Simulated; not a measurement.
# Ta6Pb2, r2SCAN: a self-consistent calculation at fixed positions

Program: an electronic-structure code (development build), plane waves with its own PAW datasets. The cell is disordered. It was generated, and needn't be a real material.

## Input

Lengths are in Å, energies in eV and positions fractional. Keys for the starting density, mixing and convergence are left out.

```yaml
crystal:
  lattice:
    - [5.832933, -0.403112, -0.439084]
    - [-0.103763, 5.708366, 1.202521]
    - [-0.074033, -0.349139, 4.618973]
  atoms:
    - { symbol: Ta, position: [0.977492, 0.359449, 0.603118] }
    - { symbol: Ta, position: [0.722941, 0.267491, 0.094126] }
    - { symbol: Ta, position: [0.467815, 0.173425, 0.585692] }
    - { symbol: Ta, position: [0.390533, 0.889402, 0.141976] }
    - { symbol: Ta, position: [0.577357, 0.694391, 0.692056] }
    - { symbol: Ta, position: [0.238664, 0.424492, 0.117616] }
    - { symbol: Pb, position: [0.086826, 0.888588, 0.545496] }
    - { symbol: Pb, position: [0.915732, 0.88522, 0.0277] }
kpoints:
  mp_grid: { grid: [3, 3, 4], shift: [0.0, 0.5, 0.5] }
magnetization:
  spin_polarized: false
scf:
  occupations: { method: gaussian, width: 0.0345 }
  lower_state_search: "off"
hamiltonian:
  pseudopotentials: { kind: paw }
  xc: r2scan
basis:
  ecutwfc: 500
```

## Result

- Free energy: -83497.6076 eV per cell, -10437.2010 eV per atom (its zero depends on the PAW datasets)
- Energy extrapolated to zero smearing: -83497.6043 eV per cell
- Valence electrons: 106
- k-points at the start of the run: 18
- Spin: not polarised

Electrons near each atom are the smooth valence density's integral over a sphere (radii in Å: Ta 1.40, Pb 1.40). The spheres may overlap, only waves up to 11 Å⁻¹ are summed, and the values aren't ionic charges.

| Atom | Electrons |
|---|---|
| Ta 1 | 11.32 |
| Ta 2 | 11.44 |
| Ta 3 | 11.44 |
| Ta 4 | 11.53 |
| Ta 5 | 11.19 |
| Ta 6 | 11.24 |
| Pb 7 | 12.67 |
| Pb 8 | 12.67 |

Long-wave Fourier components of the smooth valence density, as the integral over the cell of the density times exp(-iG·r), in electrons:

| h k l | d, Å | Re | Im |
|---|---|---|---|
| 1 0 0 | 5.818 | 1.15 | -2.74 |
| 0 1 0 | 5.760 | 9.54 | -1.32 |
| 0 0 1 | 4.580 | 2.05 | 1.47 |
| 1 -1 0 | 4.292 | -3.91 | -1.95 |
| 1 1 0 | 3.920 | 3.81 | 0.64 |
| 0 1 1 | 3.824 | -3.56 | 0.11 |
| 1 0 -1 | 3.734 | 4.94 | 5.42 |
| 1 0 1 | 3.477 | -7.31 | 5.53 |
| 1 -1 -1 | 3.389 | -0.26 | 1.90 |
| 0 1 -1 | 3.385 | 2.65 | 4.81 |
| 1 1 1 | 3.032 | 10.9 | 5.05 |
| 1 1 -1 | 2.927 | -2.67 | 12.1 |
| 1 -1 1 | 2.925 | 2.42 | 15.3 |
| 2 0 0 | 2.909 | 11.5 | 2.30 |

This state isn't known to be the ground state.
